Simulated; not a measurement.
# Sn8, r2SCAN: a self-consistent calculation at fixed positions

Program: an electronic-structure code (development build), plane waves with its own PAW datasets. The cell matches entry 2310342 of the Crystallography Open Database, at 1.008 times its volume per atom.

## Input

Lengths are in Å, energies in eV and positions fractional. Keys for the starting density, mixing and convergence are left out.

```yaml
crystal:
  lattice:
    - [6.74817083, 2.46664194, 0.0]
    - [6.74817083, -2.46664194, 0.0]
    - [4.6390516, 0.0, -13.1002852]
  atoms:
    - { symbol: Sn, position: [0.0, 0.0, 0.75] }
    - { symbol: Sn, position: [0.0, 0.0, 0.25] }
    - { symbol: Sn, position: [0.5, 0.5, 0.0] }
    - { symbol: Sn, position: [0.5, 0.5, 0.5] }
    - { symbol: Sn, position: [0.222, 0.262, 0.879] }
    - { symbol: Sn, position: [0.738, 0.778, 0.621] }
    - { symbol: Sn, position: [0.778, 0.738, 0.121] }
    - { symbol: Sn, position: [0.262, 0.222, 0.379] }
kpoints:
  mp_grid: { grid: [4, 4, 2], shift: [0.5, 0.5, 0.5] }
magnetization:
  spin_polarized: false
scf:
  occupations: { method: fermi_dirac }
  lower_state_search: "off"
hamiltonian:
  pseudopotentials: { kind: paw }
  xc: r2scan
basis:
  ecutwfc: 500
```

## Result

- Free energy: -48297.9885 eV per cell, -6037.2486 eV per atom (its zero depends on the PAW datasets)
- Energy extrapolated to zero smearing: -48297.8419 eV per cell
- Valence electrons: 112
- k-points at the start of the run: 10
- Spin: not polarised

Electrons near each atom are the smooth valence density's integral over a sphere (radii in Å: Sn 1.40). The spheres may overlap, only waves up to 11 Å⁻¹ are summed, and the values aren't ionic charges.

| Atom | Electrons |
|---|---|
| Sn 1 | 11.88 |
| Sn 2 | 11.88 |
| Sn 3 | 11.88 |
| Sn 4 | 11.88 |
| Sn 5 | 11.88 |
| Sn 6 | 11.88 |
| Sn 7 | 11.88 |
| Sn 8 | 11.88 |

Long-wave Fourier components of the smooth valence density, as its integral over the cell times exp(-iG·r), in electrons:

| h k l | d, Å | Re | Im |
|---|---|---|---|
| 0 0 2 | 6.550 | 2.46 | 0.00 |
| 1 1 0 | 6.361 | 0.25 | 0.00 |
| 1 1 2 | 5.590 | 2.35 | 0.00 |
| 0 1 0 | 4.600 | 2.11 | 0.00 |
| 1 0 0 | 4.600 | 2.11 | 0.00 |
| 0 1 1 | 4.513 | -3.67 | 0.00 |
| 1 0 1 | 4.513 | 3.67 | 0.00 |
| 0 1 -1 | 4.185 | -3.88 | 0.00 |
| 1 0 -1 | 4.185 | 3.88 | 0.00 |
| 0 1 2 | 3.998 | -0.31 | 0.00 |
| 1 0 2 | 3.998 | -0.31 | 0.00 |
| 1 1 -2 | 3.951 | -5.91 | 0.00 |
| 0 1 -2 | 3.567 | -73.0 | 0.00 |
| 1 0 -2 | 3.567 | -73.0 | 0.00 |

This state isn't known to be the ground state.
